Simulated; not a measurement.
# CdSi, r2SCANh: a self-consistent calculation at fixed positions

Program: an electronic-structure code (development build), plane waves with its own PAW datasets. The cell is a known structure type with other elements put in, at an estimated volume. It was generated, and needn't be a real material.

## Input

Lengths are in Å, energies in eV and positions fractional. Keys for the starting density, mixing and convergence are left out.

```yaml
crystal:
  lattice:
    - [0.0, 2.597035, 2.597035]
    - [2.597035, 0.0, 2.597035]
    - [2.597035, 2.597035, 0.0]
  atoms:
    - { symbol: Cd, position: [0.0, 0.0, 0.0] }
    - { symbol: Si, position: [0.5, 0.5, 0.5] }
kpoints:
  mp_grid: { grid: [4, 4, 4], shift: [0, 0, 0] }
magnetization:
  spin_polarized: false
scf:
  occupations: { method: fermi_dirac, width: 0.0473 }
hamiltonian:
  pseudopotentials: { kind: paw }
  xc: r2scanh
basis:
  ecutwfc: 500
```

## Result

The hybrid ran on the mesh above. Its free energy and density were then corrected to a 6×6×6 mesh, by adding the change that an r2SCAN run showed between the two meshes.

- Free energy: -8905.3826 eV per cell, -4452.6913 eV per atom (its zero depends on the PAW datasets)
- Valence electrons: 24
- k-points at the start of the run: 8
- Spin: not polarised

Electrons near each atom are the smooth valence density's integral over a sphere (radii in Å: Cd 1.40, Si 1.40). The spheres may overlap, only waves up to 11 Å⁻¹ are summed, and the values aren't ionic charges.

| Atom | Electrons |
|---|---|
| Cd 1 | 19.09 |
| Si 2 | 3.35 |

Long-wave Fourier components of the smooth valence density, as its integral over the cell times exp(-iG·r), in electrons:

| h k l | d, Å | Re | Im |
|---|---|---|---|
| 0 0 1 | 2.999 | 12.4 | 0.00 |
| 0 1 0 | 2.999 | 12.4 | 0.00 |
| 1 0 0 | 2.999 | 12.4 | 0.00 |
| 1 1 1 | 2.999 | 12.4 | 0.00 |
| 0 1 1 | 2.597 | 12.6 | 0.00 |
| 1 0 1 | 2.597 | 12.6 | 0.00 |
| 1 1 0 | 2.597 | 12.6 | 0.00 |
| 0 1 -1 | 1.836 | 8.11 | 0.00 |
| 1 0 -1 | 1.836 | 8.11 | 0.00 |
| 1 1 2 | 1.836 | 8.11 | 0.00 |
| 1 2 1 | 1.836 | 8.11 | 0.00 |
| 1 -1 0 | 1.836 | 8.11 | 0.00 |
| 2 1 1 | 1.836 | 8.11 | 0.00 |
| 0 1 2 | 1.566 | 6.53 | 0.00 |

This state isn't known to be the ground state.
